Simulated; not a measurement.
# Zn2Pd2, a composed functional: a self-consistent calculation at fixed positions

Program: an electronic-structure code (development build), plane waves with its own PAW datasets. The cell is a known structure type with other elements put in, at an estimated volume. It was generated, and needn't be a real material.

## Input

Lengths are in Å, energies in eV and positions fractional. Keys for the starting density, mixing and convergence are left out.

```yaml
crystal:
  lattice:
    - [3.806366, 0.0, 0.0]
    - [0.0, 3.806366, 0.0]
    - [0.0, 0.0, 3.279604]
  atoms:
    - { symbol: Zn, position: [0.0, 0.0, 0.0] }
    - { symbol: Pd, position: [0.0, 0.5, 0.5] }
    - { symbol: Pd, position: [0.5, 0.0, 0.5] }
    - { symbol: Zn, position: [0.5, 0.5, 0.0] }
kpoints:
  mp_grid: { grid: [3, 3, 4], shift: [0, 0, 0] }
magnetization:
  spin_polarized: false
scf:
  occupations: { method: fermi_dirac }
hamiltonian:
  pseudopotentials: { kind: paw }
  xc:
    exchange: hjs_pbesol
    correlation: pbesol
    exx: { coeff: 0.287, omega: 0.187 }
basis:
  ecutwfc: 420
```

## Result

The hybrid ran on the mesh above. Its free energy and density were then corrected to a 5×5×6 mesh, by adding the change that a PBEsol run showed between the two meshes.

- Free energy: -20449.4289 eV per cell, -5112.3572 eV per atom (its zero depends on the PAW datasets)
- Valence electrons: 60
- k-points at the start of the run: 9
- Spin: not polarised

Electrons near each atom are the smooth valence density's integral over a sphere (radii in Å: Zn 1.40, Pd 1.40). The spheres may overlap, only waves up to 11 Å⁻¹ are summed, and the values aren't ionic charges.

| Atom | Electrons |
|---|---|
| Zn 1 | 12.00 |
| Pd 2 | 17.84 |
| Pd 3 | 17.84 |
| Zn 4 | 12.00 |

Long-wave Fourier components of the smooth valence density, as its integral over the cell times exp(-iG·r), in electrons:

| h k l | d, Å | Re | Im |
|---|---|---|---|
| 0 0 1 | 3.280 | -7.26 | 0.00 |
| 1 1 0 | 2.692 | -5.36 | 0.00 |
| 1 -1 0 | 2.692 | -5.36 | 0.00 |
| 1 1 1 | 2.081 | 28.9 | 0.00 |
| 1 1 -1 | 2.081 | 28.9 | 0.00 |
| 1 -1 1 | 2.081 | 28.9 | 0.00 |
| 1 -1 -1 | 2.081 | 28.9 | 0.00 |
| 0 2 0 | 1.903 | 26.0 | 0.00 |
| 2 0 0 | 1.903 | 26.0 | 0.00 |
| 0 2 1 | 1.646 | 0.32 | 0.00 |
| 0 2 -1 | 1.646 | 0.32 | 0.00 |
| 2 0 1 | 1.646 | 0.32 | 0.00 |
| 2 0 -1 | 1.646 | 0.32 | 0.00 |
| 0 0 2 | 1.640 | 21.0 | 0.00 |

This state isn't known to be the ground state.
